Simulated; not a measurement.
# Ni2La3N3B2, a composed functional: a self-consistent calculation at fixed positions

Program: an electronic-structure code (development build), plane waves with its own PAW datasets. The cell is disordered. It was generated, and needn't be a real material.

## Input

Lengths are in Å, energies in eV and positions fractional. Keys for the starting density, mixing and convergence are left out.

```yaml
crystal:
  lattice:
    - [4.937776, -0.133825, -0.664031]
    - [-0.15063, 5.804484, -0.044649]
    - [-0.305646, -0.157205, 5.674561]
  atoms:
    - { symbol: Ni, position: [0.452593, 0.514397, 0.347535] }
    - { symbol: Ni, position: [0.918543, 0.957906, 0.612397] }
    - { symbol: La, position: [0.886832, 0.381563, 0.116371] }
    - { symbol: La, position: [0.319133, 0.984689, 0.313373] }
    - { symbol: "N", position: [0.577801, 0.015101, 0.7414] }
    - { symbol: "N", position: [0.022039, 0.671594, 0.454293] }
    - { symbol: "N", position: [0.08983, 0.262013, 0.759844] }
    - { symbol: La, position: [0.347281, 0.649273, 0.843289] }
    - { symbol: B, position: [0.512704, 0.296486, 0.640885] }
    - { symbol: B, position: [0.410759, 0.189028, 0.929765] }
kpoints:
  mp_grid: { grid: [4, 3, 3], shift: [0.5, 0.5, 0.5] }
magnetization:
  spin_polarized: false
scf:
  occupations: { method: fermi_dirac }
  lower_state_search: "off"
hamiltonian:
  pseudopotentials: { kind: paw }
  xc: { exchange: { pbe: 0.11, rpw86: 0.89 }, correlation: pbe }
basis:
  ecutwfc: 420
```

## Result

- Free energy: -32109.3076 eV per cell, -3210.9308 eV per atom (its zero depends on the PAW datasets)
- Energy extrapolated to zero smearing: -32109.2111 eV per cell
- Valence electrons: 90
- k-points at the start of the run: 18
- Spin: not polarised

Electrons near each atom are the smooth valence density's integral over a sphere (radii in Å: Ni 1.38, La 1.40, N 1.02, B 1.15). The spheres may overlap, only waves up to 11 Å⁻¹ are summed, and the values aren't ionic charges.

| Atom | Electrons |
|---|---|
| Ni 1 | 17.63 |
| Ni 2 | 17.84 |
| La 3 | 8.37 |
| La 4 | 8.44 |
| N 5 | 4.85 |
| N 6 | 4.68 |
| N 7 | 4.72 |
| La 8 | 8.45 |
| B 9 | 2.82 |
| B 10 | 2.97 |

Long-wave Fourier components of the smooth valence density, as its integral over the cell times exp(-iG·r), in electrons:

| h k l | d, Å | Re | Im |
|---|---|---|---|
| 0 1 0 | 5.793 | -1.19 | 2.09 |
| 0 0 1 | 5.581 | -18.6 | 1.79 |
| 1 0 0 | 4.889 | -3.15 | -6.60 |
| 0 1 -1 | 4.111 | -7.42 | -29.4 |
| 1 0 -1 | 4.076 | 3.27 | -15.1 |
| 0 1 1 | 3.933 | -7.20 | 11.9 |
| 1 -1 0 | 3.850 | 14.6 | 8.14 |
| 1 1 0 | 3.632 | 20.3 | 8.57 |
| 1 0 1 | 3.377 | -9.57 | 11.9 |
| 1 -1 -1 | 3.360 | -10.0 | -0.53 |
| 1 1 -1 | 3.308 | -2.33 | -10.6 |
| 1 -1 1 | 3.007 | -25.9 | 1.63 |
| 0 2 0 | 2.897 | 23.9 | 2.51 |
| 1 1 1 | 2.835 | -21.2 | -17.4 |

This state isn't known to be the ground state.
